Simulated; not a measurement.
# In4S6, RPBE with spin-orbit coupling: a self-consistent calculation at fixed positions

Program: an electronic-structure code (development build), plane waves with its own PAW datasets. The cell is a known structure type with other elements put in, at an estimated volume. It was generated, and needn't be a real material.

## Input

Lengths are in Å, energies in eV and positions fractional. Keys for the starting density, mixing and convergence are left out.

```yaml
crystal:
  lattice:
    - [0.0, 3.806249, 0.0]
    - [7.653604, -1.903124, 0.0]
    - [1.736993, 0.0, -7.055816]
  atoms:
    - { symbol: In, position: [0.0905, 0.181, 0.2054] }
    - { symbol: In, position: [0.9095, 0.819, 0.7946] }
    - { symbol: In, position: [0.65866, 0.31732, 0.68598] }
    - { symbol: In, position: [0.34134, 0.68268, 0.31402] }
    - { symbol: S, position: [0.1645, 0.329, 0.8902] }
    - { symbol: S, position: [0.8355, 0.671, 0.1098] }
    - { symbol: S, position: [0.1733, 0.3466, 0.4368] }
    - { symbol: S, position: [0.8267, 0.6534, 0.5632] }
    - { symbol: S, position: [0.4959, 0.9918, 0.7434] }
    - { symbol: S, position: [0.5041, 0.0082, 0.2566] }
kpoints:
  mp_grid: { grid: [5, 3, 3], shift: [0.0, 0.5, 0.0] }
magnetization:
  noncollinear: true
  spin_orbit: true
scf:
  occupations: { method: fermi_dirac }
hamiltonian:
  pseudopotentials: { kind: paw_fr }
  xc: rpbe
basis:
  ecutwfc: 420
```

## Result

- Free energy: -27867.8422 eV per cell, -2786.7842 eV per atom (its zero depends on the PAW datasets)
- Energy extrapolated to zero smearing: -27867.8422 eV per cell
- Valence electrons: 88
- k-points at the start of the run: 23
- Spin: spinor wavefunctions, with every site's spin moment under 0.01 μB

Electrons near each atom are the smooth valence density's integral over a sphere (radii in Å: In 1.40, S 1.32). The spheres may overlap, only waves up to 11 Å⁻¹ are summed, and the values aren't ionic charges.

| Atom | Electrons |
|---|---|
| In 1 | 11.91 |
| In 2 | 11.91 |
| In 3 | 11.66 |
| In 4 | 11.66 |
| S 5 | 5.59 |
| S 6 | 5.59 |
| S 7 | 5.56 |
| S 8 | 5.56 |
| S 9 | 5.66 |
| S 10 | 5.66 |

Long-wave Fourier components of the smooth valence density, as the integral over the cell of the density times exp(-iG·r), in electrons:

| h k l | d, Å | Re | Im |
|---|---|---|---|
| 0 1 0 | 7.432 | -0.25 | 0.00 |
| 0 0 1 | 7.056 | -4.58 | 0.00 |
| 0 1 1 | 5.865 | 8.35 | 0.00 |
| 0 1 -1 | 4.598 | 5.43 | 0.00 |
| 0 2 0 | 3.716 | -22.2 | 0.00 |
| 1 -1 0 | 3.687 | 4.95 | 0.00 |
| 1 0 0 | 3.687 | 4.95 | 0.00 |
| 0 2 1 | 3.669 | -26.3 | 0.00 |
| 0 1 2 | 3.531 | -20.6 | 0.00 |
| 0 0 2 | 3.528 | -26.8 | 0.00 |
| 1 -1 -1 | 3.350 | -12.3 | 0.00 |
| 1 0 1 | 3.350 | -12.3 | 0.00 |
| 1 0 -1 | 3.191 | 26.2 | 0.00 |
| 1 -1 1 | 3.191 | 26.2 | 0.00 |

This state isn't known to be the ground state.
